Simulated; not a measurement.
# Ag2K2F8, PBE: a self-consistent calculation at fixed positions

Program: an electronic-structure code (development build), plane waves with its own PAW datasets. The cell is disordered. It was generated, and needn't be a real material.

## Input

Lengths are in Å, energies in eV and positions fractional. Keys for the starting density, mixing and convergence are left out.

```yaml
crystal:
  lattice:
    - [6.796837, -0.51979, 0.487868]
    - [1.634505, 5.548523, -0.963143]
    - [0.71708, 0.333945, 5.472485]
  atoms:
    - { symbol: Ag, position: [0.911471, 0.361142, 0.248973] }
    - { symbol: Ag, position: [0.53227, 0.813164, 0.944987] }
    - { symbol: K, position: [0.473158, 0.304691, 0.638597] }
    - { symbol: K, position: [0.134434, 0.837347, 0.443085] }
    - { symbol: F, position: [0.794473, 0.174009, 0.902676] }
    - { symbol: F, position: [0.992902, 0.453906, 0.649102] }
    - { symbol: F, position: [0.885644, 0.64124, 0.942779] }
    - { symbol: F, position: [0.064771, 0.208335, 0.822174] }
    - { symbol: F, position: [0.14235, 0.564561, 0.998906] }
    - { symbol: F, position: [0.273144, 0.22849, 0.245084] }
    - { symbol: F, position: [0.839862, 0.94071, 0.108454] }
    - { symbol: F, position: [0.544971, 0.210864, 0.114737] }
kpoints:
  mp_grid: { grid: [3, 3, 4], shift: [0.5, 0.0, 0.5] }
magnetization:
  spin_polarized: false
scf:
  occupations: { method: fermi_dirac }
  lower_state_search: "off"
hamiltonian:
  pseudopotentials: { kind: paw }
  xc: pbe
basis:
  ecutwfc: 420
```

## Result

- Free energy: -24707.9584 eV per cell, -2058.9965 eV per atom (its zero depends on the PAW datasets)
- Energy extrapolated to zero smearing: -24707.8175 eV per cell
- Valence electrons: 112
- k-points at the start of the run: 18
- Spin: not polarised

Electrons near each atom are the smooth valence density's integral over a sphere (radii in Å: Ag 1.40, K 1.40, F 0.96). The spheres may overlap, only waves up to 11 Å⁻¹ are summed, and the values aren't ionic charges.

| Atom | Electrons |
|---|---|
| Ag 1 | 17.73 |
| Ag 2 | 17.72 |
| K 3 | 7.81 |
| K 4 | 7.80 |
| F 5 | 6.52 |
| F 6 | 6.54 |
| F 7 | 6.51 |
| F 8 | 6.55 |
| F 9 | 6.60 |
| F 10 | 6.57 |
| F 11 | 6.55 |
| F 12 | 6.53 |

Long-wave Fourier components of the smooth valence density, as its integral over the cell times exp(-iG·r), in electrons:

| h k l | d, Å | Re | Im |
|---|---|---|---|
| 1 0 0 | 6.551 | 15.6 | 9.49 |
| 0 1 0 | 5.717 | -6.13 | -15.0 |
| 0 0 1 | 5.389 | 31.5 | -5.74 |
| 1 1 0 | 4.845 | -17.0 | -7.98 |
| 1 0 1 | 4.680 | -6.05 | 6.89 |
| 0 1 -1 | 4.159 | 16.7 | 9.59 |
| 1 -1 0 | 3.917 | -19.4 | 11.6 |
| 1 0 -1 | 3.785 | -8.47 | 23.1 |
| 1 1 1 | 3.722 | -12.9 | -1.54 |
| 0 1 1 | 3.721 | -3.61 | 9.59 |
| 1 -1 1 | 3.528 | -11.3 | 26.8 |
| 1 1 -1 | 3.495 | -11.1 | 0.21 |
| 2 0 0 | 3.276 | 23.5 | 5.99 |
| 2 1 0 | 3.143 | 4.95 | -6.90 |

This state isn't known to be the ground state.
